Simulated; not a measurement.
# Ni2TaSi, a composed functional: a self-consistent calculation at fixed positions

Program: an electronic-structure code (development build), plane waves with its own PAW datasets. The cell is a known structure type with other elements put in, then strained and with its atoms displaced. It was generated, and needn't be a real material.

## Input

Lengths are in Å, energies in eV and positions fractional. Keys for the starting density, mixing and convergence are left out.

```yaml
crystal:
  lattice:
    - [0.002656, 3.023492, 3.020592]
    - [3.025677, 0.009895, 3.013353]
    - [3.022968, 3.013543, 0.012604]
  atoms:
    - { symbol: Ni, position: [0.217098, 0.2455, 0.295236] }
    - { symbol: Ni, position: [0.746876, 0.711761, 0.797489] }
    - { symbol: Ta, position: [0.471843, 0.552044, 0.516061] }
    - { symbol: Si, position: [0.977621, 0.020083, 0.005234] }
kpoints:
  mp_grid: { grid: [5, 5, 5], shift: [0.0, 0.0, 0.0] }
magnetization:
  spin_polarized: false
scf:
  occupations: { method: fermi_dirac }
  lower_state_search: "off"
hamiltonian:
  pseudopotentials: { kind: paw }
  xc: { exchange: rpw86, correlation: none }
basis:
  ecutwfc: 420
```

## Result

- Free energy: -22178.4410 eV per cell, -5544.6103 eV per atom (its zero depends on the PAW datasets)
- Energy extrapolated to zero smearing: -22178.4088 eV per cell
- Valence electrons: 53
- k-points at the start of the run: 63
- Spin: not polarised

Electrons near each atom are the smooth valence density's integral over a sphere (radii in Å: Ni 1.38, Ta 1.40, Si 1.40). The spheres may overlap, only waves up to 11 Å⁻¹ are summed, and the values aren't ionic charges.

| Atom | Electrons |
|---|---|
| Ni 1 | 17.99 |
| Ni 2 | 18.01 |
| Ta 3 | 11.28 |
| Si 4 | 3.52 |

Long-wave Fourier components of the smooth valence density, as its integral over the cell times exp(-iG·r), in electrons:

| h k l | d, Å | Re | Im |
|---|---|---|---|
| 1 1 1 | 3.492 | -5.69 | 1.89 |
| 1 0 0 | 3.488 | -3.27 | -0.82 |
| 0 1 0 | 3.477 | -8.73 | 1.87 |
| 0 0 1 | 3.473 | -5.84 | 0.66 |
| 0 1 1 | 3.023 | -19.9 | 1.32 |
| 1 0 1 | 3.014 | -19.2 | 5.50 |
| 1 1 0 | 3.011 | -19.0 | -7.75 |
| 2 1 1 | 2.137 | 26.0 | 1.26 |
| 1 2 1 | 2.135 | 25.2 | -0.12 |
| 1 -1 0 | 2.134 | 25.2 | 1.42 |
| 1 1 2 | 2.134 | 24.6 | -8.61 |
| 1 0 -1 | 2.131 | 24.0 | 9.74 |
| 0 1 -1 | 2.123 | 23.7 | 8.18 |
| 1 2 2 | 1.824 | -4.25 | 2.18 |

This state isn't known to be the ground state.
